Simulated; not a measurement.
# Na2Bi2Cs4Cl12, BLYP: a self-consistent calculation at fixed positions

Program: an electronic-structure code (development build), plane waves with its own PAW datasets. The cell is strained, with displaced atoms. It was generated, and needn't be a real material.

## Input

Lengths are in Å, energies in eV and positions fractional. Keys for the starting density, mixing and convergence are left out.

```yaml
crystal:
  lattice:
    - [-5.576587, 11.018486, 5.886591]
    - [5.539623, 0.176703, 5.496221]
    - [5.66751, 5.530297, 0.048816]
  atoms:
    - { symbol: Na, position: [0.991562, 0.939723, 0.061635] }
    - { symbol: Na, position: [0.493895, 0.508697, 0.936054] }
    - { symbol: Bi, position: [0.278582, 0.775833, 0.42518] }
    - { symbol: Bi, position: [0.72351, 0.236452, 0.493957] }
    - { symbol: Cs, position: [0.121251, 0.368264, 0.302972] }
    - { symbol: Cs, position: [0.613003, 0.872596, 0.224655] }
    - { symbol: Cs, position: [0.382479, 0.112369, 0.767021] }
    - { symbol: Cs, position: [0.862146, 0.630602, 0.756126] }
    - { symbol: Cl, position: [0.370283, 0.618112, 0.289035] }
    - { symbol: Cl, position: [0.847628, 0.080723, 0.264781] }
    - { symbol: Cl, position: [0.16076, 0.946412, 0.237304] }
    - { symbol: Cl, position: [0.634794, 0.389895, 0.262786] }
    - { symbol: Cl, position: [0.136941, 0.867063, 0.743324] }
    - { symbol: Cl, position: [0.646064, 0.38546, 0.716821] }
    - { symbol: Cl, position: [0.326059, 0.606253, 0.755076] }
    - { symbol: Cl, position: [0.883946, 0.074174, 0.783097] }
    - { symbol: Cl, position: [0.137519, 0.332848, 0.773983] }
    - { symbol: Cl, position: [0.630779, 0.840142, 0.779785] }
    - { symbol: Cl, position: [0.374448, 0.132525, 0.218332] }
    - { symbol: Cl, position: [0.884693, 0.626275, 0.237531] }
kpoints:
  mp_grid: { grid: [2, 3, 3], shift: [0.5, 0.5, 0.5] }
magnetization:
  spin_polarized: false
scf:
  occupations: { method: gaussian, width: 0.0564 }
  lower_state_search: "off"
hamiltonian:
  pseudopotentials: { kind: paw }
  xc: blyp
basis:
  ecutwfc: 420
```

## Result

- Free energy: -63629.2043 eV per cell, -3181.4602 eV per atom (its zero depends on the PAW datasets)
- Energy extrapolated to zero smearing: -63629.2043 eV per cell
- Valence electrons: 168
- k-points at the start of the run: 9
- Spin: not polarised

Electrons near each atom are the smooth valence density's integral over a sphere (radii in Å: Na 1.40, Bi 1.40, Cs 1.40, Cl 1.28). The spheres may overlap, only waves up to 11 Å⁻¹ are summed, and the values aren't ionic charges.

| Atom | Electrons |
|---|---|
| Na 1 | 8.34 |
| Na 2 | 8.20 |
| Bi 3 | 13.01 |
| Bi 4 | 12.71 |
| Cs 5 | 6.66 |
| Cs 6 | 6.66 |
| Cs 7 | 6.66 |
| Cs 8 | 6.66 |
| Cl 9 | 6.42 |
| Cl 10 | 6.18 |
| Cl 11 | 6.31 |
| Cl 12 | 6.35 |
| Cl 13 | 6.18 |
| Cl 14 | 6.23 |
| Cl 15 | 6.27 |
| Cl 16 | 6.18 |
| Cl 17 | 6.17 |
| Cl 18 | 6.21 |
| Cl 19 | 6.26 |
| Cl 20 | 6.19 |

Long-wave Fourier components of the smooth valence density, as the integral over the cell of the density times exp(-iG·r), in electrons:

| h k l | d, Å | Re | Im |
|---|---|---|---|
| 1 0 0 | 13.034 | -4.79 | -1.35 |
| 0 1 1 | 6.763 | 6.41 | -1.90 |
| 1 0 1 | 6.595 | -0.50 | -2.28 |
| 0 1 0 | 6.565 | 5.59 | 4.29 |
| 2 0 0 | 6.517 | -18.6 | 1.29 |
| 1 1 1 | 6.491 | -16.6 | -0.57 |
| 0 0 1 | 6.410 | -7.05 | -5.03 |
| 1 -1 0 | 6.217 | -3.46 | -3.19 |
| 1 -1 -1 | 5.611 | 36.6 | -9.21 |
| 1 1 0 | 5.564 | 33.5 | 0.29 |
| 2 0 1 | 5.471 | 37.5 | 6.31 |
| 2 1 1 | 5.173 | 13.3 | 8.07 |
| 1 0 -1 | 5.167 | 6.77 | 2.30 |
| 2 -1 0 | 4.981 | 9.59 | 0.15 |

This state isn't known to be the ground state.
